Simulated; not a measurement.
# SeLa2O2, PBE: a self-consistent calculation at fixed positions

Program: an electronic-structure code (development build), plane waves with its own PAW datasets. The cell is a crystal's, with a point defect. It was generated, and needn't be a real material.

## Input

Lengths are in Å, energies in eV and positions fractional. Keys for the starting density, mixing and convergence are left out.

```yaml
crystal:
  lattice:
    - [2.076366, 3.522424, -0.04055]
    - [-2.048016, 3.506056, -0.057354]
    - [0.029413, -0.098939, 7.091241]
  atoms:
    - { symbol: Se, position: [0.340973, 0.34341, 0.298586] }
    - { symbol: La, position: [0.670564, 0.65433, 0.699911] }
    - { symbol: O, position: [0.343665, 0.330213, 0.624262] }
    - { symbol: O, position: [0.654651, 0.663969, 0.384942] }
    - { symbol: La, position: [0.997734, 0.005677, 0.008062] }
kpoints:
  mp_grid: { grid: [5, 5, 3], shift: [0.0, 0.5, 0.5] }
magnetization:
  spin_polarized: false
scf:
  occupations: { method: fermi_dirac }
  lower_state_search: "off"
hamiltonian:
  pseudopotentials: { kind: paw }
  xc: pbe
basis:
  ecutwfc: 420
```

## Result

- Free energy: -19103.7988 eV per cell, -3820.7598 eV per atom (its zero depends on the PAW datasets)
- Energy extrapolated to zero smearing: -19103.7086 eV per cell
- Valence electrons: 50
- k-points at the start of the run: 38
- Spin: not polarised

Electrons near each atom are the smooth valence density's integral over a sphere (radii in Å: Se 1.40, La 1.40, O 0.95). The spheres may overlap, only waves up to 11 Å⁻¹ are summed, and the values aren't ionic charges.

| Atom | Electrons |
|---|---|
| Se 1 | 14.80 |
| La 2 | 8.49 |
| O 3 | 5.59 |
| O 4 | 5.48 |
| La 5 | 8.35 |

Long-wave Fourier components of the smooth valence density, as the integral over the cell of the density times exp(-iG·r), in electrons:

| h k l | d, Å | Re | Im |
|---|---|---|---|
| 0 0 1 | 7.089 | -6.69 | -5.89 |
| 1 0 0 | 3.570 | -9.35 | -5.43 |
| 0 0 2 | 3.545 | -8.24 | 3.17 |
| 0 1 0 | 3.544 | -9.34 | -5.95 |
| 1 1 0 | 3.513 | -6.39 | 6.16 |
| 0 1 -1 | 3.197 | 17.4 | -1.88 |
| 1 0 -1 | 3.197 | 18.2 | -1.87 |
| 1 1 -1 | 3.183 | 1.38 | -3.55 |
| 1 0 1 | 3.179 | 3.13 | 4.93 |
| 0 1 1 | 3.143 | 3.41 | 4.64 |
| 1 1 1 | 3.113 | 16.8 | 0.27 |
| 0 1 -2 | 2.533 | 9.15 | 7.25 |
| 1 1 -2 | 2.531 | 6.29 | -4.21 |
| 1 0 -2 | 2.524 | 8.33 | 7.25 |

This state isn't known to be the ground state.
